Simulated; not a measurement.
# CCl, revPBE: a self-consistent calculation at fixed positions

Program: an electronic-structure code (development build), plane waves with its own PAW datasets. The cell is a known structure type with other elements put in, at an estimated volume. It was generated, and needn't be a real material.

## Input

Lengths are in Å, energies in eV and positions fractional. Keys for the starting density, mixing and convergence are left out.

```yaml
crystal:
  lattice:
    - [2.925176, 0.0, 0.0]
    - [0.0, 2.925176, 0.0]
    - [0.0, 0.0, 2.925176]
  atoms:
    - { symbol: C, position: [0.0, 0.0, 0.0] }
    - { symbol: Cl, position: [0.5, 0.5, 0.5] }
kpoints:
  mp_grid: { grid: [6, 6, 6], shift: [0.0, 0.0, 0.0] }
magnetization:
  spin_polarized: false
scf:
  occupations: { method: fermi_dirac, width: 0.0367 }
  lower_state_search: "off"
hamiltonian:
  pseudopotentials: { kind: paw }
  xc: revpbe
basis:
  ecutwfc: 420
```

## Result

- Free energy: -1327.7089 eV per cell, -663.8545 eV per atom (its zero depends on the PAW datasets)
- Energy extrapolated to zero smearing: -1327.7046 eV per cell
- Valence electrons: 11
- k-points at the start of the run: 20
- Spin: not polarised

Electrons near each atom are the smooth valence density's integral over a sphere (radii in Å: C 1.06, Cl 1.28). The spheres may overlap, only waves up to 11 Å⁻¹ are summed, and the values aren't ionic charges.

| Atom | Electrons |
|---|---|
| C 1 | 3.00 |
| Cl 2 | 6.12 |

Long-wave Fourier components of the smooth valence density, as its integral over the cell times exp(-iG·r), in electrons:

| h k l | d, Å | Re | Im |
|---|---|---|---|
| 0 0 1 | 2.925 | -1.26 | 0.00 |
| 0 1 0 | 2.925 | -1.26 | 0.00 |
| 1 0 0 | 2.925 | -1.26 | 0.00 |
| 0 1 1 | 2.068 | 2.66 | 0.00 |
| 0 1 -1 | 2.068 | 2.66 | 0.00 |
| 1 0 1 | 2.068 | 2.66 | 0.00 |
| 1 0 -1 | 2.068 | 2.66 | 0.00 |
| 1 1 0 | 2.068 | 2.66 | 0.00 |
| 1 -1 0 | 2.068 | 2.66 | 0.00 |
| 1 1 1 | 1.689 | -0.03 | 0.00 |
| 1 1 -1 | 1.689 | -0.03 | 0.00 |
| 1 -1 1 | 1.689 | -0.03 | 0.00 |
| 1 -1 -1 | 1.689 | -0.03 | 0.00 |
| 0 0 2 | 1.463 | 0.50 | 0.00 |

This state isn't known to be the ground state.
